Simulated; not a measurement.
# YB6, a composed functional: a self-consistent calculation at fixed positions

Program: an electronic-structure code (development build), plane waves with its own PAW datasets. The cell is a known structure type with other elements put in, then strained and with its atoms displaced. It was generated, and needn't be a real material.

## Input

Lengths are in Å, energies in eV and positions fractional. Keys for the starting density, mixing and convergence are left out.

```yaml
crystal:
  lattice:
    - [4.175313, -0.000317, 0.000198]
    - [-0.000317, 4.175063, -0.000642]
    - [0.000198, -0.000642, 4.172545]
  atoms:
    - { symbol: "Y", position: [0.000767, 0.997583, 0.99736] }
    - { symbol: B, position: [0.498215, 0.496294, 0.206542] }
    - { symbol: B, position: [0.49596, 0.489861, 0.790101] }
    - { symbol: B, position: [0.200266, 0.503642, 0.492499] }
    - { symbol: B, position: [0.80383, 0.497025, 0.504274] }
    - { symbol: B, position: [0.501284, 0.196714, 0.504277] }
    - { symbol: B, position: [0.499639, 0.80009, 0.491216] }
kpoints:
  mp_grid: { grid: [4, 4, 4], shift: [0.0, 0.0, 0.0] }
magnetization:
  spin_polarized: false
scf:
  occupations: { method: fermi_dirac }
  lower_state_search: "off"
hamiltonian:
  pseudopotentials: { kind: paw }
  xc: { exchange: b88, correlation: none }
basis:
  ecutwfc: 420
```

## Result

- Free energy: -4721.4977 eV per cell, -674.4997 eV per atom (its zero depends on the PAW datasets)
- Energy extrapolated to zero smearing: -4721.4764 eV per cell
- Valence electrons: 29
- k-points at the start of the run: 36
- Spin: not polarised

Electrons near each atom are the smooth valence density's integral over a sphere (radii in Å: Y 1.40, B 1.15). The spheres may overlap, only waves up to 11 Å⁻¹ are summed, and the values aren't ionic charges.

| Atom | Electrons |
|---|---|
| Y 1 | 8.70 |
| B 2 | 3.54 |
| B 3 | 3.54 |
| B 4 | 3.59 |
| B 5 | 3.53 |
| B 6 | 3.58 |
| B 7 | 3.55 |

Long-wave Fourier components of the smooth valence density, as its integral over the cell times exp(-iG·r), in electrons:

| h k l | d, Å | Re | Im |
|---|---|---|---|
| 1 0 0 | 4.175 | 0.10 | -0.12 |
| 0 1 0 | 4.175 | 0.11 | -0.05 |
| 0 0 1 | 4.173 | -0.13 | 0.03 |
| 1 -1 0 | 2.953 | 5.98 | -0.15 |
| 1 1 0 | 2.952 | 6.11 | 0.25 |
| 0 1 -1 | 2.952 | 6.05 | -0.07 |
| 1 0 1 | 2.952 | 6.13 | 0.08 |
| 1 0 -1 | 2.951 | 6.29 | -0.14 |
| 0 1 1 | 2.951 | 6.38 | 0.12 |
| 1 -1 1 | 2.410 | 5.98 | -0.02 |
| 1 1 -1 | 2.410 | 5.75 | -0.02 |
| 1 -1 -1 | 2.410 | 5.60 | -0.19 |
| 1 1 1 | 2.410 | 5.62 | 0.14 |
| 2 0 0 | 2.088 | 4.68 | 0.04 |

This state isn't known to be the ground state.
